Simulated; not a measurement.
# HoO6MoBa2, a composed functional: a self-consistent calculation at fixed positions

Program: an electronic-structure code (development build), plane waves with its own PAW datasets. The cell is a known structure type with other elements put in, at an estimated volume. It was generated, and needn't be a real material.

## Input

Lengths are in Å, energies in eV and positions fractional. Keys for the starting density, mixing and convergence are left out.

```yaml
crystal:
  lattice:
    - [0.0, 4.193828, 4.193828]
    - [4.193828, 0.0, 4.193828]
    - [4.193828, 4.193828, 0.0]
  atoms:
    - { symbol: Ho, position: [0.5, 0.5, 0.5] }
    - { symbol: O, position: [0.75, 0.25, 0.25] }
    - { symbol: O, position: [0.25, 0.75, 0.25] }
    - { symbol: O, position: [0.25, 0.75, 0.75] }
    - { symbol: O, position: [0.75, 0.25, 0.75] }
    - { symbol: O, position: [0.25, 0.25, 0.75] }
    - { symbol: O, position: [0.75, 0.75, 0.25] }
    - { symbol: Mo, position: [0.0, 0.0, 0.0] }
    - { symbol: Ba, position: [0.25, 0.25, 0.25] }
    - { symbol: Ba, position: [0.75, 0.75, 0.75] }
kpoints:
  mp_grid: { grid: [4, 4, 4], shift: [0.0, 0.0, 0.0] }
magnetization:
  spin_polarized: false
scf:
  occupations: { method: fermi_dirac }
  lower_state_search: standard
hamiltonian:
  pseudopotentials: { kind: paw }
  xc: { exchange: r2scan, correlation: pbe }
basis:
  ecutwfc: 500
```

## Result

- Free energy: -31645.5773 eV per cell, -3164.5577 eV per atom (its zero depends on the PAW datasets)
- Energy extrapolated to zero smearing: -31645.3727 eV per cell
- Valence electrons: 91
- k-points at the start of the run: 36 (the crystal's symmetry wasn't imposed)
- Spin: not polarised

Electrons near each atom are the smooth valence density's integral over a sphere (radii in Å: Ho 1.40, O 0.95, Mo 1.40, Ba 1.40). The spheres may overlap, only waves up to 11 Å⁻¹ are summed, and the values aren't ionic charges.

| Atom | Electrons |
|---|---|
| Ho 1 | 19.58 |
| O 2 | 5.73 |
| O 3 | 5.73 |
| O 4 | 5.73 |
| O 5 | 5.73 |
| O 6 | 5.73 |
| O 7 | 5.73 |
| Mo 8 | 12.58 |
| Ba 9 | 7.35 |
| Ba 10 | 7.35 |

Long-wave Fourier components of the smooth valence density, as its integral over the cell times exp(-iG·r), in electrons:

| h k l | d, Å | Re | Im |
|---|---|---|---|
| 0 0 1 | 4.843 | -6.58 | 0.00 |
| 0 1 0 | 4.843 | -6.59 | 0.00 |
| 1 0 0 | 4.843 | -6.58 | 0.00 |
| 1 1 1 | 4.843 | -6.58 | 0.00 |
| 0 1 1 | 4.194 | 25.7 | 0.00 |
| 1 0 1 | 4.194 | 25.7 | 0.00 |
| 1 1 0 | 4.194 | 25.7 | 0.00 |
| 1 2 1 | 2.966 | 18.4 | 0.00 |
| 2 1 1 | 2.966 | 18.4 | 0.00 |
| 0 1 -1 | 2.966 | 18.4 | 0.00 |
| 1 0 -1 | 2.966 | 18.4 | 0.00 |
| 1 1 2 | 2.966 | 18.4 | 0.00 |
| 1 -1 0 | 2.966 | 18.4 | 0.00 |
| 0 1 2 | 2.529 | -5.66 | 0.00 |

This state isn't known to be the ground state.
